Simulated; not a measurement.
# Al2Si2Na2, PBE: a self-consistent calculation at fixed positions

Program: an electronic-structure code (development build), plane waves with its own PAW datasets. The cell is strained, with displaced atoms. It was generated, and needn't be a real material.

## Input

Lengths are in Å, energies in eV and positions fractional. Keys for the starting density, mixing and convergence are left out.

```yaml
crystal:
  lattice:
    - [4.122112, -0.067076, -0.043206]
    - [-0.067076, 4.160396, 0.091899]
    - [-0.077102, 0.163996, 7.46759]
  atoms:
    - { symbol: Al, position: [0.737491, 0.224801, 0.006687] }
    - { symbol: Al, position: [0.261936, 0.758687, 0.987147] }
    - { symbol: Si, position: [0.247722, 0.251028, 0.232982] }
    - { symbol: Si, position: [0.732193, 0.759582, 0.770265] }
    - { symbol: Na, position: [0.243498, 0.250285, 0.603296] }
    - { symbol: Na, position: [0.750398, 0.759008, 0.3663] }
kpoints:
  mp_grid: { grid: [5, 4, 3], shift: [0.5, 0.0, 0.0] }
magnetization:
  spin_polarized: false
scf:
  occupations: { method: fermi_dirac }
  lower_state_search: "off"
hamiltonian:
  pseudopotentials: { kind: paw }
  xc: pbe
basis:
  ecutwfc: 420
```

## Result

- Free energy: -5319.5170 eV per cell, -886.5862 eV per atom (its zero depends on the PAW datasets)
- Energy extrapolated to zero smearing: -5319.4941 eV per cell
- Valence electrons: 32
- k-points at the start of the run: 31
- Spin: not polarised

Electrons near each atom are the smooth valence density's integral over a sphere (radii in Å: Al 1.40, Si 1.40, Na 1.40). The spheres may overlap, only waves up to 11 Å⁻¹ are summed, and the values aren't ionic charges.

| Atom | Electrons |
|---|---|
| Al 1 | 2.02 |
| Al 2 | 2.03 |
| Si 3 | 3.20 |
| Si 4 | 3.20 |
| Na 5 | 8.30 |
| Na 6 | 8.30 |

Long-wave Fourier components of the smooth valence density, as the integral over the cell of the density times exp(-iG·r), in electrons:

| h k l | d, Å | Re | Im |
|---|---|---|---|
| 0 0 1 | 7.461 | -6.85 | -1.10 |
| 0 1 0 | 4.156 | 0.82 | 0.00 |
| 1 0 0 | 4.120 | -0.10 | -0.01 |
| 0 0 2 | 3.731 | -0.48 | 0.38 |
| 0 1 1 | 3.700 | 5.89 | 0.79 |
| 1 0 -1 | 3.637 | -6.69 | 1.02 |
| 1 0 1 | 3.577 | 5.94 | 0.90 |
| 0 1 -1 | 3.565 | -6.18 | 1.17 |
| 1 -1 0 | 2.973 | 14.4 | 0.91 |
| 1 1 0 | 2.881 | -14.2 | 0.12 |
| 0 1 2 | 2.838 | -13.2 | -2.04 |
| 1 -1 -1 | 2.806 | -9.94 | 0.54 |
| 1 0 -2 | 2.793 | 13.0 | -2.14 |
| 1 0 2 | 2.739 | -12.7 | -2.68 |

This state isn't known to be the ground state.
